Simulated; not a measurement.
# F8Pb4Pr2, r2SCAN: a self-consistent calculation at fixed positions

Program: an electronic-structure code (development build), plane waves with its own PAW datasets. The cell is a known structure type with other elements put in, at an estimated volume. It was generated, and needn't be a real material.

## Input

Lengths are in Å, energies in eV and positions fractional. Keys for the starting density, mixing and convergence are left out.

```yaml
crystal:
  lattice:
    - [6.282304, 0.0, 0.0]
    - [0.0, 10.546898, 0.0]
    - [0.0, 0.0, 3.68253]
  atoms:
    - { symbol: F, position: [0.355, 0.3089, 0.0] }
    - { symbol: F, position: [0.645, 0.6911, 0.0] }
    - { symbol: F, position: [0.855, 0.1911, 0.0] }
    - { symbol: F, position: [0.145, 0.8089, 0.0] }
    - { symbol: Pb, position: [0.0643, 0.32083, 0.5] }
    - { symbol: Pb, position: [0.9357, 0.67917, 0.5] }
    - { symbol: Pb, position: [0.5643, 0.17917, 0.5] }
    - { symbol: Pb, position: [0.4357, 0.82083, 0.5] }
    - { symbol: Pr, position: [0.0, 0.0, 0.0] }
    - { symbol: Pr, position: [0.5, 0.5, 0.0] }
    - { symbol: F, position: [0.2291, 0.0469, 0.5] }
    - { symbol: F, position: [0.7709, 0.9531, 0.5] }
    - { symbol: F, position: [0.7291, 0.4531, 0.5] }
    - { symbol: F, position: [0.2709, 0.5469, 0.5] }
kpoints:
  mp_grid: { grid: [3, 2, 5], shift: [0.5, 0.0, 0.5] }
magnetization:
  spin_polarized: false
scf:
  occupations: { method: fermi_dirac }
  lower_state_search: standard
hamiltonian:
  pseudopotentials: { kind: paw }
  xc: r2scan
basis:
  ecutwfc: 500
```

## Result

- Free energy: -68064.2452 eV per cell, -4861.7318 eV per atom (its zero depends on the PAW datasets)
- Energy extrapolated to zero smearing: -68063.9206 eV per cell
- Valence electrons: 138
- k-points at the start of the run: 12
- Spin: not polarised

Electrons near each atom are the smooth valence density's integral over a sphere (radii in Å: F 0.96, Pb 1.40, Pr 1.40). The spheres may overlap, only waves up to 11 Å⁻¹ are summed, and the values aren't ionic charges.

| Atom | Electrons |
|---|---|
| F 1 | 6.76 |
| F 2 | 6.76 |
| F 3 | 6.76 |
| F 4 | 6.76 |
| Pb 5 | 11.91 |
| Pb 6 | 11.91 |
| Pb 7 | 11.91 |
| Pb 8 | 11.91 |
| Pr 9 | 10.52 |
| Pr 10 | 10.52 |
| F 11 | 6.75 |
| F 12 | 6.75 |
| F 13 | 6.75 |
| F 14 | 6.75 |

Long-wave Fourier components of the smooth valence density, as its integral over the cell times exp(-iG·r), in electrons:

| h k l | d, Å | Re | Im |
|---|---|---|---|
| 1 1 0 | 5.397 | 10.3 | 0.00 |
| 1 -1 0 | 5.397 | 10.3 | 0.00 |
| 0 2 0 | 5.273 | -6.38 | 0.00 |
| 1 2 0 | 4.039 | 11.3 | 0.00 |
| 1 -2 0 | 4.039 | -11.3 | 0.00 |
| 0 0 1 | 3.683 | -21.3 | 0.00 |
| 2 0 0 | 3.141 | 6.72 | 0.00 |
| 1 3 0 | 3.068 | 28.6 | 0.00 |
| 1 -3 0 | 3.068 | 28.6 | 0.00 |
| 1 1 1 | 3.042 | 25.4 | 0.00 |
| 1 1 -1 | 3.042 | 25.4 | 0.00 |
| 1 -1 1 | 3.042 | 25.4 | 0.00 |
| 1 -1 -1 | 3.042 | 25.4 | 0.00 |
| 0 2 1 | 3.019 | -3.97 | 0.00 |

This state isn't known to be the ground state.
